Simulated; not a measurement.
# SnCePd2, PBE: a self-consistent calculation at fixed positions

Program: an electronic-structure code (development build), plane waves with its own PAW datasets. The cell is a known structure type with other elements put in, then strained and with its atoms displaced. It was generated, and needn't be a real material.

## Input

Lengths are in Å, energies in eV and positions fractional. Keys for the starting density, mixing and convergence are left out.

```yaml
crystal:
  lattice:
    - [-0.003019, 3.571125, 3.544221]
    - [3.560958, 0.004005, 3.537197]
    - [3.566523, 3.569667, -0.00156]
  atoms:
    - { symbol: Sn, position: [0.983746, 0.991603, 0.991665] }
    - { symbol: Ce, position: [0.543969, 0.487674, 0.510076] }
    - { symbol: Pd, position: [0.221697, 0.229321, 0.277755] }
    - { symbol: Pd, position: [0.73448, 0.767179, 0.734231] }
kpoints:
  mp_grid: { grid: [5, 5, 5], shift: [0.5, 0.5, 0.5] }
magnetization:
  spin_polarized: false
scf:
  occupations: { method: fermi_dirac }
hamiltonian:
  pseudopotentials: { kind: paw }
  xc: pbe
basis:
  ecutwfc: 420
```

## Result

- Free energy: -26548.1478 eV per cell, -6637.0369 eV per atom (its zero depends on the PAW datasets)
- Energy extrapolated to zero smearing: -26548.0311 eV per cell
- Valence electrons: 62
- k-points at the start of the run: 63
- Spin: not polarised

Electrons near each atom are the smooth valence density's integral over a sphere (radii in Å: Sn 1.40, Ce 1.40, Pd 1.40). The spheres may overlap, only waves up to 11 Å⁻¹ are summed, and the values aren't ionic charges.

| Atom | Electrons |
|---|---|
| Sn 1 | 12.17 |
| Ce 2 | 9.35 |
| Pd 3 | 17.21 |
| Pd 4 | 17.20 |

Long-wave Fourier components of the smooth valence density, as its integral over the cell times exp(-iG·r), in electrons:

| h k l | d, Å | Re | Im |
|---|---|---|---|
| 1 0 0 | 4.113 | 4.63 | 3.11 |
| 0 0 1 | 4.111 | -0.60 | 1.12 |
| 1 1 1 | 4.109 | 2.67 | 3.83 |
| 0 1 0 | 4.102 | 6.65 | 0.04 |
| 1 0 1 | 3.568 | -11.3 | -3.19 |
| 0 1 1 | 3.565 | -11.2 | 1.77 |
| 1 1 0 | 3.542 | -10.7 | -3.59 |
| 1 1 2 | 2.523 | 29.3 | 2.18 |
| 1 -1 0 | 2.521 | 29.4 | 1.76 |
| 1 0 -1 | 2.516 | 29.1 | 3.09 |
| 2 1 1 | 2.516 | 28.4 | 5.35 |
| 0 1 -1 | 2.512 | 29.0 | 1.38 |
| 1 2 1 | 2.510 | 29.1 | 3.56 |
| 2 0 1 | 2.151 | 4.80 | 2.87 |

This state isn't known to be the ground state.
